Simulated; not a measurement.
# Cu2Ni2S4, r2SCAN: a self-consistent calculation at fixed positions

Program: an electronic-structure code (development build), plane waves with its own PAW datasets. The cell is a known structure type with other elements put in, then strained and with its atoms displaced. It was generated, and needn't be a real material.

## Input

Lengths are in Å, energies in eV and positions fractional. Keys for the starting density, mixing and convergence are left out.

```yaml
crystal:
  lattice:
    - [0.005121, 5.093509, -0.10287]
    - [4.80657, 0.005121, 0.133147]
    - [2.274986, 2.650418, -5.218]
  atoms:
    - { symbol: Cu, position: [0.005682, 0.983056, 0.001824] }
    - { symbol: Cu, position: [0.768134, 0.261215, 0.483869] }
    - { symbol: Ni, position: [0.492193, 0.511895, 0.981781] }
    - { symbol: Ni, position: [0.237517, 0.740282, 0.490787] }
    - { symbol: S, position: [0.378093, 0.400658, 0.7447] }
    - { symbol: S, position: [0.594963, 0.129114, 0.239206] }
    - { symbol: S, position: [0.862252, 0.870819, 0.751532] }
    - { symbol: S, position: [0.143057, 0.618039, 0.252532] }
kpoints:
  mp_grid: { grid: [4, 4, 4], shift: [0.5, 0.0, 0.0] }
magnetization:
  spin_polarized: false
scf:
  occupations: { method: fermi_dirac }
  lower_state_search: "off"
hamiltonian:
  pseudopotentials: { kind: paw }
  xc: r2scan
basis:
  ecutwfc: 500
```

## Result

- Free energy: -28578.7810 eV per cell, -3572.3476 eV per atom (its zero depends on the PAW datasets)
- Energy extrapolated to zero smearing: -28578.6787 eV per cell
- Valence electrons: 98
- k-points at the start of the run: 32
- Spin: not polarised

Electrons near each atom are the smooth valence density's integral over a sphere (radii in Å: Cu 1.40, Ni 1.38, S 1.32). The spheres may overlap, only waves up to 11 Å⁻¹ are summed, and the values aren't ionic charges.

| Atom | Electrons |
|---|---|
| Cu 1 | 18.86 |
| Cu 2 | 18.94 |
| Ni 3 | 18.39 |
| Ni 4 | 18.26 |
| S 5 | 5.66 |
| S 6 | 5.50 |
| S 7 | 5.62 |
| S 8 | 5.89 |

Long-wave Fourier components of the smooth valence density, as its integral over the cell times exp(-iG·r), in electrons:

| h k l | d, Å | Re | Im |
|---|---|---|---|
| 0 0 1 | 5.224 | 0.14 | -1.01 |
| 1 0 1 | 4.649 | -2.55 | -3.58 |
| 1 0 0 | 4.507 | 2.95 | -1.06 |
| 0 1 0 | 4.453 | -1.88 | 2.32 |
| 0 1 1 | 4.278 | 1.86 | 1.60 |
| 1 1 1 | 3.499 | 0.20 | 1.28 |
| 1 -1 0 | 3.487 | -0.17 | 0.47 |
| 1 -1 1 | 2.992 | 54.7 | 13.0 |
| 1 0 2 | 2.929 | 3.59 | -2.49 |
| 1 1 0 | 2.923 | 55.0 | 9.71 |
| 0 1 -1 | 2.893 | 4.29 | 5.06 |
| 1 1 2 | 2.892 | 54.9 | -2.55 |
| 1 0 -1 | 2.823 | -1.69 | -0.24 |
| 1 -1 -1 | 2.816 | 54.6 | -13.4 |

This state isn't known to be the ground state.
